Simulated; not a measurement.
# Nb2S4, a composed functional: a self-consistent calculation at fixed positions

Program: an electronic-structure code (development build), plane waves with its own PAW datasets. The cell is a known structure type with other elements put in, at an estimated volume. It was generated, and needn't be a real material.

## Input

Lengths are in Å, energies in eV and positions fractional. Keys for the starting density, mixing and convergence are left out.

```yaml
crystal:
  lattice:
    - [3.253459, 0.0, 0.0]
    - [-1.62673, 2.817579, 0.0]
    - [0.0, 0.0, 11.853102]
  atoms:
    - { symbol: Nb, position: [0.0, 0.0, 0.25] }
    - { symbol: Nb, position: [0.0, 0.0, 0.75] }
    - { symbol: S, position: [0.3333, 0.6667, 0.384] }
    - { symbol: S, position: [0.6666, 0.3333, 0.884] }
    - { symbol: S, position: [0.3333, 0.6667, 0.116] }
    - { symbol: S, position: [0.6667, 0.3334, 0.616] }
kpoints:
  mp_grid: { grid: [4, 4, 1], shift: [0, 0, 0] }
magnetization:
  spin_polarized: false
scf:
  occupations: { method: fermi_dirac }
hamiltonian:
  pseudopotentials: { kind: paw }
  xc:
    exchange: pbe
    correlation: pbe
    exx: [{ coeff: 0.26, omega: 1.132 }, { coeff: 0.11 }]
basis:
  ecutwfc: 420
```

## Result

The hybrid ran on the mesh above. Its free energy and density were then corrected to a 6×6×2 mesh, by adding the change that a PBE run showed between the two meshes.

- Free energy: -12725.0364 eV per cell, -2120.8394 eV per atom (its zero depends on the PAW datasets)
- Valence electrons: 50
- k-points at the start of the run: 7
- Spin: not polarised

Electrons near each atom are the smooth valence density's integral over a sphere (radii in Å: Nb 1.40, S 1.32). The spheres may overlap, only waves up to 11 Å⁻¹ are summed, and the values aren't ionic charges.

| Atom | Electrons |
|---|---|
| Nb 1 | 11.53 |
| Nb 2 | 11.53 |
| S 3 | 5.47 |
| S 4 | 5.47 |
| S 5 | 5.47 |
| S 6 | 5.47 |

Long-wave Fourier components of the smooth valence density, as its integral over the cell times exp(-iG·r), in electrons:

| h k l | d, Å | Re | Im |
|---|---|---|---|
| 0 0 2 | 5.927 | -19.2 | 0.00 |
| 0 0 4 | 2.963 | 3.22 | 0.00 |
| 1 -1 0 | 2.818 | 7.84 | 0.00 |
| 0 1 0 | 2.818 | 7.85 | 0.00 |
| 1 0 0 | 2.818 | 7.85 | 0.00 |
| 1 -1 1 | 2.741 | 5.17 | 0.00 |
| 1 -1 -1 | 2.741 | -5.17 | 0.00 |
| 0 1 1 | 2.741 | 5.17 | 0.00 |
| 0 1 -1 | 2.741 | -5.17 | 0.00 |
| 1 0 1 | 2.741 | -5.17 | 0.00 |
| 1 0 -1 | 2.741 | 5.17 | 0.00 |
| 1 -1 2 | 2.545 | -11.3 | 0.00 |
| 1 -1 -2 | 2.545 | -11.3 | 0.00 |
| 0 1 2 | 2.545 | -11.3 | 0.00 |

This state isn't known to be the ground state.
